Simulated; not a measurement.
# Cu4Bi4S8, r2SCAN: a self-consistent calculation at fixed positions

Program: an electronic-structure code (development build), plane waves with its own PAW datasets. The cell is strained, with displaced atoms. It was generated, and needn't be a real material.

## Input

Lengths are in Å, energies in eV and positions fractional. Keys for the starting density, mixing and convergence are left out.

```yaml
crystal:
  lattice:
    - [6.31195, 0.004271, 0.05144]
    - [0.002723, 3.967091, 0.029421]
    - [0.122001, 0.109437, 14.92213]
  atoms:
    - { symbol: Cu, position: [0.750542, 0.712955, 0.178372] }
    - { symbol: Cu, position: [0.737951, 0.228736, 0.667996] }
    - { symbol: Cu, position: [0.25582, 0.748827, 0.331359] }
    - { symbol: Cu, position: [0.251609, 0.23122, 0.832507] }
    - { symbol: Bi, position: [0.225606, 0.269635, 0.064468] }
    - { symbol: Bi, position: [0.261324, 0.731081, 0.55567] }
    - { symbol: Bi, position: [0.722161, 0.236099, 0.441901] }
    - { symbol: Bi, position: [0.780017, 0.750343, 0.938843] }
    - { symbol: S, position: [0.648274, 0.253786, 0.097022] }
    - { symbol: S, position: [0.861642, 0.776605, 0.600544] }
    - { symbol: S, position: [0.130164, 0.249226, 0.404323] }
    - { symbol: S, position: [0.365965, 0.75811, 0.902318] }
    - { symbol: S, position: [0.129562, 0.736485, 0.177716] }
    - { symbol: S, position: [0.365309, 0.268639, 0.677671] }
    - { symbol: S, position: [0.62255, 0.752591, 0.323711] }
    - { symbol: S, position: [0.89281, 0.255849, 0.822049] }
kpoints:
  mp_grid: { grid: [3, 5, 2], shift: [0.0, 0.0, 0.5] }
magnetization:
  spin_polarized: false
scf:
  occupations: { method: fermi_dirac }
  lower_state_search: "off"
hamiltonian:
  pseudopotentials: { kind: paw }
  xc: r2scan
basis:
  ecutwfc: 500
```

## Result

- Free energy: -83420.7388 eV per cell, -5213.7962 eV per atom (its zero depends on the PAW datasets)
- Energy extrapolated to zero smearing: -83420.7294 eV per cell
- Valence electrons: 184
- k-points at the start of the run: 15
- Spin: not polarised

Electrons near each atom are the smooth valence density's integral over a sphere (radii in Å: Cu 1.40, Bi 1.40, S 1.32). The spheres may overlap, only waves up to 11 Å⁻¹ are summed, and the values aren't ionic charges.

| Atom | Electrons |
|---|---|
| Cu 1 | 18.51 |
| Cu 2 | 18.52 |
| Cu 3 | 18.50 |
| Cu 4 | 18.60 |
| Bi 5 | 12.64 |
| Bi 6 | 12.63 |
| Bi 7 | 12.63 |
| Bi 8 | 12.63 |
| S 9 | 5.29 |
| S 10 | 5.36 |
| S 11 | 5.32 |
| S 12 | 5.32 |
| S 13 | 5.33 |
| S 14 | 5.29 |
| S 15 | 5.34 |
| S 16 | 5.31 |

Long-wave Fourier components of the smooth valence density, as the integral over the cell of the density times exp(-iG·r), in electrons:

| h k l | d, Å | Re | Im |
|---|---|---|---|
| 0 0 1 | 14.919 | -1.38 | -0.91 |
| 0 0 2 | 7.460 | -6.68 | 1.18 |
| 1 0 0 | 6.311 | -0.18 | -0.59 |
| 1 0 1 | 5.847 | 3.54 | -0.62 |
| 1 0 -1 | 5.779 | 2.95 | -1.02 |
| 0 0 3 | 4.973 | -1.73 | 2.92 |
| 1 0 2 | 4.857 | 30.9 | -1.65 |
| 1 0 -2 | 4.780 | -28.1 | -1.13 |
| 0 1 0 | 3.967 | -1.38 | -0.15 |
| 1 0 3 | 3.938 | -10.5 | 2.50 |
| 1 0 -3 | 3.876 | -3.64 | 1.05 |
| 0 1 1 | 3.848 | 43.1 | 6.01 |
| 0 1 -1 | 3.820 | -48.8 | -7.87 |
| 0 0 4 | 3.730 | -37.8 | 1.84 |

This state isn't known to be the ground state.
